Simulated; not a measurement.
# O3PbTi, HSE06: a self-consistent calculation at fixed positions

Program: an electronic-structure code (development build), plane waves with its own PAW datasets. The cell matches entry 1521255 of the Crystallography Open Database, at 1.030 times its volume per atom.

## Input

Lengths are in Å, energies in eV and positions fractional. Keys for the starting density, mixing and convergence are left out.

```yaml
crystal:
  lattice:
    - [3.94295616, 0.0, 0.0]
    - [0.0, 3.94295616, 0.0]
    - [0.0, 0.0, 4.17616618]
  atoms:
    - { symbol: O, position: [0.5, 0.0, 0.613] }
    - { symbol: O, position: [0.0, 0.5, 0.613] }
    - { symbol: O, position: [0.5, 0.5, 0.1339] }
    - { symbol: Pb, position: [0.0, 0.0, 0.0] }
    - { symbol: Ti, position: [0.5, 0.5, 0.5281], spin: 1.0 }
kpoints:
  mp_grid: { grid: [3, 3, 3], shift: [0, 0, 0] }
magnetization:
  spin_polarized: true
scf:
  occupations: { method: fermi_dirac, width: 0.023 }
hamiltonian:
  pseudopotentials: { kind: paw }
  xc: hse06
basis:
  ecutwfc: 420
```

## Result

The hybrid ran on the mesh above. Its free energy and density were then corrected to a 5×5×4 mesh, by adding the change that a PBE run showed between the two meshes.

- Free energy: -16114.7467 eV per cell, -3222.9493 eV per atom (its zero depends on the PAW datasets)
- Valence electrons: 44
- k-points at the start of the run: 6
- Spin: collinear, with every site's spin moment under 0.01 μB

Electrons near each atom are the smooth valence density's integral over a sphere (radii in Å: O 0.95, Pb 1.40, Ti 1.40). The spheres may overlap, only waves up to 11 Å⁻¹ are summed, and the values aren't ionic charges.

| Atom | Electrons |
|---|---|
| O 1 | 5.73 |
| O 2 | 5.73 |
| O 3 | 5.82 |
| Pb 4 | 11.77 |
| Ti 5 | 12.27 |

Long-wave Fourier components of the smooth valence density, as its integral over the cell times exp(-iG·r), in electrons:

| h k l | d, Å | Re | Im |
|---|---|---|---|
| 0 0 1 | 4.176 | -3.49 | 4.44 |
| 0 1 0 | 3.943 | -4.31 | 0.00 |
| 1 0 0 | 3.943 | -4.31 | 0.00 |
| 0 1 1 | 2.867 | 11.0 | 2.06 |
| 0 1 -1 | 2.867 | 11.0 | -2.06 |
| 1 0 1 | 2.867 | 11.0 | 2.06 |
| 1 0 -1 | 2.867 | 11.0 | -2.06 |
| 1 1 0 | 2.788 | 9.27 | 0.00 |
| 1 -1 0 | 2.788 | 9.27 | 0.00 |
| 1 1 1 | 2.319 | 7.87 | -6.58 |
| 1 1 -1 | 2.319 | 7.87 | 6.58 |
| 1 -1 1 | 2.319 | 7.87 | -6.58 |
| 1 -1 -1 | 2.319 | 7.87 | 6.58 |
| 0 0 2 | 2.088 | 9.87 | -11.4 |

This state isn't known to be the ground state. A hybrid can settle in a wrong state on a partly filled d or f shell, so these values are doubtful.
